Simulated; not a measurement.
# CrO3Ba, r2SCAN: a self-consistent calculation at fixed positions

Program: an electronic-structure code (development build), plane waves with its own PAW datasets. The cell is a known structure type with other elements put in, at an estimated volume. It was generated, and needn't be a real material.

## Input

Lengths are in Å, energies in eV and positions fractional. Keys for the starting density, mixing and convergence are left out.

```yaml
crystal:
  lattice:
    - [3.81498451, 0.0, 0.0]
    - [0.0, 3.81498451, 0.0]
    - [0.0, 0.0, 3.81498451]
  atoms:
    - { symbol: Cr, position: [0.0, 0.0, 0.0], spin: 2.0 }
    - { symbol: O, position: [0.5, 0.0, 0.0] }
    - { symbol: O, position: [0.0, 0.5, 0.0] }
    - { symbol: O, position: [0.0, 0.0, 0.5] }
    - { symbol: Ba, position: [0.5, 0.5, 0.5] }
kpoints:
  mp_grid: { grid: [5, 5, 5], shift: [0.0, 0.0, 0.0] }
magnetization:
  spin_polarized: true
scf:
  occupations: { method: fermi_dirac, width: 0.0726 }
hamiltonian:
  pseudopotentials: { kind: paw }
  xc: r2scan
basis:
  ecutwfc: 500
```

## Result

- Free energy: -11057.7793 eV per cell, -2211.5559 eV per atom (its zero depends on the PAW datasets)
- Energy extrapolated to zero smearing: -11057.7494 eV per cell
- Valence electrons: 42
- k-points at the start of the run: 10
- Spin: collinear
- Total spin moment of the cell: about 2.0 μB

Electrons near each atom are the smooth valence density's integral over a sphere (radii in Å: Cr 1.40, O 0.95, Ba 1.40). The spheres may overlap, only waves up to 11 Å⁻¹ are summed, and the values aren't ionic charges. The spin moments are the program's own, from other spheres that don't overlap.

| Atom | Electrons | Spin moment, μB |
|---|---|---|
| Cr 1 | 14.71 | 1.70 |
| O 2 | 5.79 | -0.01 |
| O 3 | 5.79 | -0.01 |
| O 4 | 5.79 | -0.01 |
| Ba 5 | 7.54 | -0.01 |

Long-wave Fourier components of the smooth valence density, as the integral over the cell of the density times exp(-iG·r), in electrons:

| h k l | d, Å | Re | Im |
|---|---|---|---|
| 0 0 1 | 3.815 | 10.5 | 0.00 |
| 0 1 0 | 3.815 | 10.5 | 0.00 |
| 1 0 0 | 3.815 | 10.5 | 0.00 |
| 0 1 1 | 2.698 | 7.10 | 0.00 |
| 0 1 -1 | 2.698 | 7.10 | 0.00 |
| 1 0 1 | 2.698 | 7.10 | 0.00 |
| 1 0 -1 | 2.698 | 7.10 | 0.00 |
| 1 1 0 | 2.698 | 7.10 | 0.00 |
| 1 -1 0 | 2.698 | 7.10 | 0.00 |
| 1 1 1 | 2.203 | -4.64 | 0.00 |
| 1 1 -1 | 2.203 | -4.64 | 0.00 |
| 1 -1 1 | 2.203 | -4.64 | 0.00 |
| 1 -1 -1 | 2.203 | -4.64 | 0.00 |
| 0 0 2 | 1.907 | 15.4 | 0.00 |

This state isn't known to be the ground state.
